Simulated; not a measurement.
# O7SrNb2Li2, PBE: a self-consistent calculation at fixed positions

Program: an electronic-structure code (development build), plane waves with its own PAW datasets. The cell is strained, with displaced atoms. It was generated, and needn't be a real material.

## Input

Lengths are in Å, energies in eV and positions fractional. Keys for the starting density, mixing and convergence are left out.

```yaml
crystal:
  lattice:
    - [-2.866702, 2.855994, -0.016178]
    - [2.860624, -0.058092, 9.377823]
    - [2.842599, 2.831923, -0.012468]
  atoms:
    - { symbol: O, position: [0.28766, 0.57918, 0.697479] }
    - { symbol: O, position: [0.735278, 0.427948, 0.296905] }
    - { symbol: Sr, position: [0.983292, 0.007678, 0.989877] }
    - { symbol: O, position: [0.5018, 0.991, 0.465865] }
    - { symbol: Nb, position: [0.3733, 0.766748, 0.611383] }
    - { symbol: Nb, position: [0.621817, 0.207235, 0.394995] }
    - { symbol: Li, position: [0.262708, 0.516882, 0.243764] }
    - { symbol: Li, position: [0.722533, 0.495279, 0.731016] }
    - { symbol: O, position: [0.133497, 0.226429, 0.388752] }
    - { symbol: O, position: [0.378701, 0.779323, 0.131978] }
    - { symbol: O, position: [0.918249, 0.784641, 0.608849] }
    - { symbol: O, position: [0.610179, 0.229456, 0.878946] }
kpoints:
  mp_grid: { grid: [5, 2, 5], shift: [0.0, 0.0, 0.0] }
magnetization:
  spin_polarized: false
scf:
  occupations: { method: fermi_dirac }
  lower_state_search: "off"
hamiltonian:
  pseudopotentials: { kind: paw }
  xc: pbe
basis:
  ecutwfc: 420
```

## Result

- Free energy: -17043.3046 eV per cell, -1420.2754 eV per atom (its zero depends on the PAW datasets)
- Energy extrapolated to zero smearing: -17043.3036 eV per cell
- Valence electrons: 84
- k-points at the start of the run: 26
- Spin: not polarised

Electrons near each atom are the smooth valence density's integral over a sphere (radii in Å: O 0.95, Sr 1.40, Nb 1.40, Li 1.40). The spheres may overlap, only waves up to 11 Å⁻¹ are summed, and the values aren't ionic charges.

| Atom | Electrons |
|---|---|
| O 1 | 5.82 |
| O 2 | 5.63 |
| Sr 3 | 8.00 |
| O 4 | 5.73 |
| Nb 5 | 12.44 |
| Nb 6 | 11.75 |
| Li 7 | 2.96 |
| Li 8 | 2.98 |
| O 9 | 5.70 |
| O 10 | 5.76 |
| O 11 | 5.75 |
| O 12 | 5.71 |

Long-wave Fourier components of the smooth valence density, as its integral over the cell times exp(-iG·r), in electrons:

| h k l | d, Å | Re | Im |
|---|---|---|---|
| 0 1 0 | 9.376 | 7.12 | 0.57 |
| 0 2 0 | 4.688 | -14.6 | -2.14 |
| 1 -1 0 | 3.962 | -16.2 | 0.82 |
| 1 0 0 | 3.949 | -13.0 | -0.93 |
| 0 0 1 | 3.929 | -16.2 | -0.92 |
| 0 1 1 | 3.919 | -12.4 | -2.32 |
| 1 -2 0 | 3.409 | 13.3 | 1.57 |
| 0 1 -1 | 3.386 | 13.1 | 0.34 |
| 1 1 0 | 3.385 | 16.0 | 1.23 |
| 0 2 1 | 3.367 | 13.4 | -0.83 |
| 0 3 0 | 3.125 | -11.8 | -0.50 |
| 1 -1 -1 | 2.855 | 8.91 | -1.69 |
| 1 0 1 | 2.844 | 8.84 | 2.02 |
| 1 -3 0 | 2.761 | 2.68 | 0.50 |

This state isn't known to be the ground state.
